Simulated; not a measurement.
# Ho4Ru4, PBE: a self-consistent calculation at fixed positions

Program: an electronic-structure code (development build), plane waves with its own PAW datasets. The cell is a known structure type with other elements put in, then strained and with its atoms displaced. It was generated, and needn't be a real material.

## Input

Lengths are in Å, energies in eV and positions fractional. Keys for the starting density, mixing and convergence are left out.

```yaml
crystal:
  lattice:
    - [7.71917, -0.214243, 0.082168]
    - [-0.120597, 4.534567, -0.069282]
    - [0.062657, -0.093856, 5.885498]
  atoms:
    - { symbol: Ho, position: [0.178343, 0.230638, 0.154236] }
    - { symbol: Ho, position: [0.359792, 0.773504, 0.70226] }
    - { symbol: Ho, position: [0.664716, 0.264743, 0.314828] }
    - { symbol: Ho, position: [0.851501, 0.765395, 0.81021] }
    - { symbol: Ru, position: [0.034586, 0.293615, 0.615093] }
    - { symbol: Ru, position: [0.469832, 0.732429, 0.120823] }
    - { symbol: Ru, position: [0.549854, 0.258802, 0.895589] }
    - { symbol: Ru, position: [0.96767, 0.698908, 0.380357] }
kpoints:
  mp_grid: { grid: [3, 4, 3], shift: [0.5, 0.0, 0.5] }
magnetization:
  spin_polarized: false
scf:
  occupations: { method: fermi_dirac }
  lower_state_search: "off"
hamiltonian:
  pseudopotentials: { kind: paw }
  xc: pbe
basis:
  ecutwfc: 420
```

## Result

- Free energy: -68780.7719 eV per cell, -8597.5965 eV per atom (its zero depends on the PAW datasets)
- Energy extrapolated to zero smearing: -68779.3833 eV per cell
- Valence electrons: 148
- k-points at the start of the run: 19
- Spin: not polarised

Electrons near each atom are the smooth valence density's integral over a sphere (radii in Å: Ho 1.40, Ru 1.40). The spheres may overlap, only waves up to 11 Å⁻¹ are summed, and the values aren't ionic charges.

| Atom | Electrons |
|---|---|
| Ho 1 | 18.90 |
| Ho 2 | 18.98 |
| Ho 3 | 18.98 |
| Ho 4 | 18.98 |
| Ru 5 | 15.03 |
| Ru 6 | 15.06 |
| Ru 7 | 15.08 |
| Ru 8 | 15.05 |

Long-wave Fourier components of the smooth valence density, as its integral over the cell times exp(-iG·r), in electrons:

| h k l | d, Å | Re | Im |
|---|---|---|---|
| 1 0 0 | 7.710 | -1.93 | 1.41 |
| 0 0 1 | 5.883 | 5.00 | 1.23 |
| 1 0 1 | 4.723 | -23.0 | -2.09 |
| 1 0 -1 | 4.632 | -23.2 | -5.87 |
| 0 1 0 | 4.528 | -5.05 | -0.30 |
| 1 -1 0 | 3.999 | -3.93 | -3.80 |
| 2 0 0 | 3.855 | 16.7 | 1.58 |
| 1 1 0 | 3.816 | -3.88 | -3.33 |
| 0 1 -1 | 3.642 | 30.8 | -6.07 |
| 0 1 1 | 3.537 | -20.7 | 2.26 |
| 1 -1 1 | 3.366 | 14.4 | -1.10 |
| 2 0 1 | 3.254 | -38.5 | 3.19 |
| 1 -1 -1 | 3.252 | 23.7 | 1.84 |
| 1 1 -1 | 3.224 | -5.93 | 2.83 |

This state isn't known to be the ground state.
